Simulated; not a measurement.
# Se3, PBE0: a self-consistent calculation at fixed positions

Program: an electronic-structure code (development build), plane waves with its own PAW datasets. The cell matches entry 1534711 of the Crystallography Open Database, at 0.973 times its volume per atom.

## Input

Lengths are in Å, energies in eV and positions fractional. Keys for the starting density, mixing and convergence are left out.

```yaml
crystal:
  lattice:
    - [4.26112241, 0.0, 0.0]
    - [-2.13056121, 3.69024102, 0.0]
    - [0.0, 0.0, 4.84578805]
  atoms:
    - { symbol: Se, position: [0.218, 0.0, 0.3333] }
    - { symbol: Se, position: [0.0, 0.218, 0.66663] }
    - { symbol: Se, position: [0.782, 0.782, 0.99997] }
kpoints:
  mp_grid: { grid: [3, 3, 2], shift: [0, 0, 0] }
magnetization:
  spin_polarized: false
scf:
  occupations: { method: fermi_dirac }
hamiltonian:
  pseudopotentials: { kind: paw }
  xc: pbe0
basis:
  ecutwfc: 420
```

## Result

The hybrid ran on the mesh above. Its free energy and density were then corrected to a 5×5×4 mesh, by adding the change that a PBE run showed between the two meshes.

- Free energy: -16411.0327 eV per cell, -5470.3442 eV per atom (its zero depends on the PAW datasets)
- Valence electrons: 48
- k-points at the start of the run: 6
- Spin: not polarised

Electrons near each atom are the smooth valence density's integral over a sphere (radii in Å: Se 1.40). The spheres may overlap, only waves up to 11 Å⁻¹ are summed, and the values aren't ionic charges.

| Atom | Electrons |
|---|---|
| Se 1 | 15.14 |
| Se 2 | 15.14 |
| Se 3 | 15.14 |

Long-wave Fourier components of the smooth valence density, as its integral over the cell times exp(-iG·r), in electrons:

| h k l | d, Å | Re | Im |
|---|---|---|---|
| 1 -1 0 | 3.690 | 16.9 | 0.00 |
| 0 1 0 | 3.690 | 16.9 | 0.00 |
| 1 0 0 | 3.690 | 16.9 | 0.00 |
| 0 1 1 | 2.936 | 4.74 | 8.20 |
| 0 1 -1 | 2.936 | -13.3 | 23.1 |
| 1 0 1 | 2.936 | -13.4 | 23.1 |
| 1 0 -1 | 2.936 | 4.74 | 8.20 |
| 1 -1 1 | 2.936 | -9.47 | 0.00 |
| 1 -1 -1 | 2.936 | 26.7 | -0.01 |
| 1 -2 0 | 2.131 | -4.36 | -12.8 |
| 2 -1 0 | 2.131 | -4.36 | 12.8 |
| 1 1 0 | 2.131 | -4.36 | -12.8 |
| 0 1 2 | 2.025 | -9.93 | 17.2 |
| 0 1 -2 | 2.025 | 3.65 | 6.32 |

This state isn't known to be the ground state.
